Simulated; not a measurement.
# Tl2HgSnSe4, PBE: a self-consistent calculation at fixed positions

Program: an electronic-structure code (development build), plane waves with its own PAW datasets. The cell is a known structure type with other elements put in, at an estimated volume. It was generated, and needn't be a real material.

## Input

Lengths are in Å, energies in eV and positions fractional. Keys for the starting density, mixing and convergence are left out.

```yaml
crystal:
  lattice:
    - [-4.008803, 4.008803, 3.416816]
    - [4.008803, -4.008803, 3.416816]
    - [4.008803, 4.008803, -3.416816]
  atoms:
    - { symbol: Tl, position: [0.5, 0.0, 0.5] }
    - { symbol: Tl, position: [0.0, 0.5, 0.5] }
    - { symbol: Hg, position: [0.5, 0.5, 0.0] }
    - { symbol: Sn, position: [0.0, 0.0, 0.0] }
    - { symbol: Se, position: [0.42321, 0.42321, 0.36514] }
    - { symbol: Se, position: [0.57679, 0.94193, 0.0] }
    - { symbol: Se, position: [0.05807, 0.05807, 0.63486] }
    - { symbol: Se, position: [0.94193, 0.57679, 0.0] }
kpoints:
  mp_grid: { grid: [4, 4, 3], shift: [0.0, 0.0, 0.5] }
magnetization:
  spin_polarized: false
scf:
  occupations: { method: fermi_dirac }
  lower_state_search: "off"
hamiltonian:
  pseudopotentials: { kind: paw }
  xc: pbe
basis:
  ecutwfc: 420
```

## Result

- Free energy: -64604.8854 eV per cell, -8075.6107 eV per atom (its zero depends on the PAW datasets)
- Energy extrapolated to zero smearing: -64604.8800 eV per cell
- Valence electrons: 124
- k-points at the start of the run: 17
- Spin: not polarised

Electrons near each atom are the smooth valence density's integral over a sphere (radii in Å: Tl 1.40, Hg 1.40, Sn 1.40, Se 1.40). The spheres may overlap, only waves up to 11 Å⁻¹ are summed, and the values aren't ionic charges.

| Atom | Electrons |
|---|---|
| Tl 1 | 11.16 |
| Tl 2 | 11.16 |
| Hg 3 | 18.52 |
| Sn 4 | 12.15 |
| Se 5 | 14.93 |
| Se 6 | 14.93 |
| Se 7 | 14.93 |
| Se 8 | 14.93 |

Long-wave Fourier components of the smooth valence density, as its integral over the cell times exp(-iG·r), in electrons:

| h k l | d, Å | Re | Im |
|---|---|---|---|
| 1 -1 0 | 5.669 | 17.2 | 0.00 |
| 0 0 1 | 5.669 | 17.2 | 0.00 |
| 0 1 0 | 5.201 | -4.29 | 0.00 |
| 0 1 -1 | 5.201 | -4.29 | 0.00 |
| 1 0 0 | 5.201 | -4.29 | 0.00 |
| 1 0 -1 | 5.201 | -4.29 | 0.00 |
| 1 -1 1 | 4.009 | 9.14 | 0.00 |
| 1 -1 -1 | 4.009 | 9.14 | 0.00 |
| 1 1 -1 | 3.417 | -8.53 | 0.00 |
| 1 -2 0 | 3.175 | -5.32 | 30.8 |
| 1 -2 1 | 3.175 | -5.32 | 30.8 |
| 0 1 1 | 3.175 | -5.32 | 30.8 |
| 0 1 -2 | 3.175 | -5.32 | 30.8 |
| 1 0 1 | 3.175 | -5.32 | 30.8 |

This state isn't known to be the ground state.
